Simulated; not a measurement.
# BaMg2Li2Si2, PBE: a self-consistent calculation at fixed positions

Program: an electronic-structure code (development build), plane waves with its own PAW datasets. The cell matches entry 8101152 of the Crystallography Open Database, at 0.993 times its volume per atom.

## Input

Lengths are in Å, energies in eV and positions fractional. Keys for the starting density, mixing and convergence are left out.

```yaml
crystal:
  lattice:
    - [2.28347045, 1.31835753, 8.66302202]
    - [-2.28347045, 1.31835753, 8.66302202]
    - [0.0, -2.63672503, 8.66302202]
  atoms:
    - { symbol: Ba, position: [0.0, 0.0, 0.0], spin: 0.1429 }
    - { symbol: Mg, position: [0.86439, 0.86439, 0.86439], spin: 0.1429 }
    - { symbol: Mg, position: [0.13561, 0.13561, 0.13561], spin: 0.1429 }
    - { symbol: Li, position: [0.42941, 0.42941, 0.42941], spin: 0.1429 }
    - { symbol: Li, position: [0.57059, 0.57059, 0.57059], spin: 0.1429 }
    - { symbol: Si, position: [0.7579, 0.7579, 0.7579], spin: 0.1429 }
    - { symbol: Si, position: [0.2421, 0.2421, 0.2421], spin: 0.1429 }
kpoints:
  mp_grid: { grid: [5, 5, 5], shift: [0.5, 0.5, 0.5] }
magnetization:
  spin_polarized: true
scf:
  occupations: { method: fermi_dirac, width: 0.0336 }
hamiltonian:
  pseudopotentials: { kind: paw }
  xc: pbe
basis:
  ecutwfc: 420
total_charge: 1.0
```

## Result

- Free energy: -11486.0346 eV per cell, -1640.8621 eV per atom (its zero depends on the PAW datasets)
- Energy extrapolated to zero smearing: -11486.0312 eV per cell
- Valence electrons: 43
- k-points at the start of the run: 19
- Spin: collinear, with every site's spin moment under 0.01 μB

Electrons near each atom are the smooth valence density's integral over a sphere (radii in Å: Ba 1.40, Mg 1.40, Li 1.40, Si 1.40). The spheres may overlap, only waves up to 11 Å⁻¹ are summed, and the values aren't ionic charges.

| Atom | Electrons |
|---|---|
| Ba 1 | 7.30 |
| Mg 2 | 8.90 |
| Mg 3 | 8.90 |
| Li 4 | 2.74 |
| Li 5 | 2.74 |
| Si 6 | 3.08 |
| Si 7 | 3.08 |

Long-wave Fourier components of the smooth valence density, as its integral over the cell times exp(-iG·r), in electrons:

| h k l | d, Å | Re | Im |
|---|---|---|---|
| 1 1 1 | 8.663 | -9.54 | 0.00 |
| 2 2 2 | 4.332 | 3.56 | 0.00 |
| 0 0 1 | 3.910 | 11.8 | 0.00 |
| 0 1 0 | 3.910 | 11.8 | 0.00 |
| 1 0 0 | 3.910 | 11.8 | 0.00 |
| 1 1 0 | 3.784 | 1.70 | 0.00 |
| 0 1 1 | 3.784 | 1.70 | 0.00 |
| 1 0 1 | 3.784 | 1.70 | 0.00 |
| 1 1 2 | 3.378 | -8.06 | 0.00 |
| 1 2 1 | 3.378 | -8.06 | 0.00 |
| 2 1 1 | 3.378 | -8.06 | 0.00 |
| 1 2 2 | 3.147 | 0.29 | 0.00 |
| 2 1 2 | 3.147 | 0.29 | 0.00 |
| 2 2 1 | 3.147 | 0.29 | 0.00 |

This state isn't known to be the ground state.
